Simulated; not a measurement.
# WSr2O6Co, PBE: a self-consistent calculation at fixed positions

Program: an electronic-structure code (development build), plane waves with its own PAW datasets. The cell is disordered. It was generated, and needn't be a real material.

## Input

Lengths are in Å, energies in eV and positions fractional. Keys for the starting density, mixing and convergence are left out.

```yaml
crystal:
  lattice:
    - [4.746066, -0.096917, -0.31118]
    - [-0.565512, 5.231636, -0.409836]
    - [1.084475, 0.930944, 5.391555]
  atoms:
    - { symbol: W, position: [0.502293, 0.859561, 0.264339] }
    - { symbol: Sr, position: [0.829273, 0.449124, 0.026581] }
    - { symbol: Sr, position: [0.853736, 0.978724, 0.682447] }
    - { symbol: O, position: [0.011202, 0.091088, 0.244263] }
    - { symbol: O, position: [0.358572, 0.716176, 0.92029] }
    - { symbol: O, position: [0.342272, 0.889446, 0.660942] }
    - { symbol: O, position: [0.327429, 0.189441, 0.064947] }
    - { symbol: O, position: [0.100283, 0.881618, 0.044686] }
    - { symbol: O, position: [0.593079, 0.249796, 0.428601] }
    - { symbol: Co, position: [0.365941, 0.482994, 0.638798] }
kpoints:
  mp_grid: { grid: [4, 4, 3], shift: [0.0, 0.5, 0.5] }
magnetization:
  spin_polarized: false
scf:
  occupations: { method: fermi_dirac }
  lower_state_search: "off"
hamiltonian:
  pseudopotentials: { kind: paw }
  xc: pbe
basis:
  ecutwfc: 420
```

## Result

- Free energy: -25988.4870 eV per cell, -2598.8487 eV per atom (its zero depends on the PAW datasets)
- Energy extrapolated to zero smearing: -25988.3503 eV per cell
- Valence electrons: 87
- k-points at the start of the run: 24
- Spin: not polarised

Electrons near each atom are the smooth valence density's integral over a sphere (radii in Å: W 1.40, Sr 1.40, O 0.95, Co 1.39). The spheres may overlap, only waves up to 11 Å⁻¹ are summed, and the values aren't ionic charges.

| Atom | Electrons |
|---|---|
| W 1 | 12.04 |
| Sr 2 | 8.20 |
| Sr 3 | 8.22 |
| O 4 | 5.53 |
| O 5 | 5.61 |
| O 6 | 5.58 |
| O 7 | 5.50 |
| O 8 | 5.56 |
| O 9 | 5.53 |
| Co 10 | 16.45 |

Long-wave Fourier components of the smooth valence density, as its integral over the cell times exp(-iG·r), in electrons:

| h k l | d, Å | Re | Im |
|---|---|---|---|
| 0 0 1 | 5.512 | 0.73 | 1.82 |
| 0 1 0 | 5.219 | 5.71 | 4.36 |
| 1 0 0 | 4.677 | -16.5 | -13.0 |
| 0 1 1 | 3.965 | -1.09 | -9.08 |
| 1 0 1 | 3.835 | 20.9 | -2.91 |
| 1 -1 0 | 3.737 | 2.57 | 8.39 |
| 0 1 -1 | 3.636 | 6.61 | 16.9 |
| 1 0 -1 | 3.347 | 3.42 | 2.21 |
| 1 1 0 | 3.275 | 14.9 | -0.29 |
| 1 -1 1 | 3.164 | -11.8 | -4.38 |
| 1 -1 -1 | 3.027 | 2.27 | -16.9 |
| 1 1 1 | 3.022 | -18.8 | -3.30 |
| 0 0 2 | 2.756 | -1.91 | -17.6 |
| 1 1 -1 | 2.646 | 7.45 | -21.9 |

This state isn't known to be the ground state.
